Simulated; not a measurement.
# Si4S4Hf4, r2SCAN: a self-consistent calculation at fixed positions

Program: an electronic-structure code (development build), plane waves with its own PAW datasets. The cell is disordered. It was generated, and needn't be a real material.

## Input

Lengths are in Å, energies in eV and positions fractional. Keys for the starting density, mixing and convergence are left out.

```yaml
crystal:
  lattice:
    - [5.397762, 0.967547, -0.591003]
    - [0.647577, 6.748059, 0.448556]
    - [0.691058, 0.44001, 5.720239]
  atoms:
    - { symbol: Si, position: [0.734838, 0.036687, 0.802666] }
    - { symbol: Si, position: [0.745158, 0.419405, 0.08566] }
    - { symbol: Si, position: [0.203042, 0.246268, 0.797705] }
    - { symbol: Si, position: [0.988634, 0.703201, 0.444778] }
    - { symbol: S, position: [0.39963, 0.607406, 0.228506] }
    - { symbol: S, position: [0.086085, 0.97917, 0.584625] }
    - { symbol: S, position: [0.634233, 0.141719, 0.239045] }
    - { symbol: S, position: [0.599937, 0.829478, 0.289857] }
    - { symbol: Hf, position: [0.104208, 0.978738, 0.123379] }
    - { symbol: Hf, position: [0.060229, 0.623228, 0.900629] }
    - { symbol: Hf, position: [0.170454, 0.322304, 0.350276] }
    - { symbol: Hf, position: [0.526639, 0.732409, 0.738973] }
kpoints:
  mp_grid: { grid: [4, 3, 3], shift: [0.0, 0.0, 0.5] }
magnetization:
  spin_polarized: false
scf:
  occupations: { method: fermi_dirac }
  lower_state_search: "off"
hamiltonian:
  pseudopotentials: { kind: paw }
  xc: r2scan
basis:
  ecutwfc: 500
```

## Result

- Free energy: -69109.6051 eV per cell, -5759.1338 eV per atom (its zero depends on the PAW datasets)
- Energy extrapolated to zero smearing: -69109.4942 eV per cell
- Valence electrons: 144
- k-points at the start of the run: 19
- Spin: not polarised

Electrons near each atom are the smooth valence density's integral over a sphere (radii in Å: Si 1.40, S 1.32, Hf 1.40). The spheres may overlap, only waves up to 11 Å⁻¹ are summed, and the values aren't ionic charges.

| Atom | Electrons |
|---|---|
| Si 1 | 3.40 |
| Si 2 | 3.81 |
| Si 3 | 3.43 |
| Si 4 | 3.81 |
| S 5 | 5.84 |
| S 6 | 5.70 |
| S 7 | 5.72 |
| S 8 | 5.84 |
| Hf 9 | 24.31 |
| Hf 10 | 24.27 |
| Hf 11 | 24.20 |
| Hf 12 | 24.02 |

Long-wave Fourier components of the smooth valence density, as the integral over the cell of the density times exp(-iG·r), in electrons:

| h k l | d, Å | Re | Im |
|---|---|---|---|
| 0 1 0 | 6.484 | -0.40 | 23.7 |
| 0 0 1 | 5.710 | 17.2 | -6.92 |
| 1 0 0 | 5.324 | 24.1 | -33.9 |
| 1 1 0 | 4.767 | -9.64 | -11.2 |
| 0 1 1 | 4.648 | -34.4 | 4.57 |
| 0 1 -1 | 3.996 | 40.4 | 32.4 |
| 1 0 -1 | 3.926 | 35.5 | 16.3 |
| 1 0 1 | 3.863 | 0.82 | -20.4 |
| 1 1 1 | 3.847 | 19.8 | 5.83 |
| 1 -1 0 | 3.673 | 13.0 | 16.5 |
| 1 1 -1 | 3.497 | 13.7 | 11.3 |
| 0 2 0 | 3.242 | -10.2 | -5.73 |
| 1 -1 -1 | 3.235 | -6.49 | -4.94 |
| 1 2 0 | 3.157 | 36.4 | -4.48 |

This state isn't known to be the ground state.
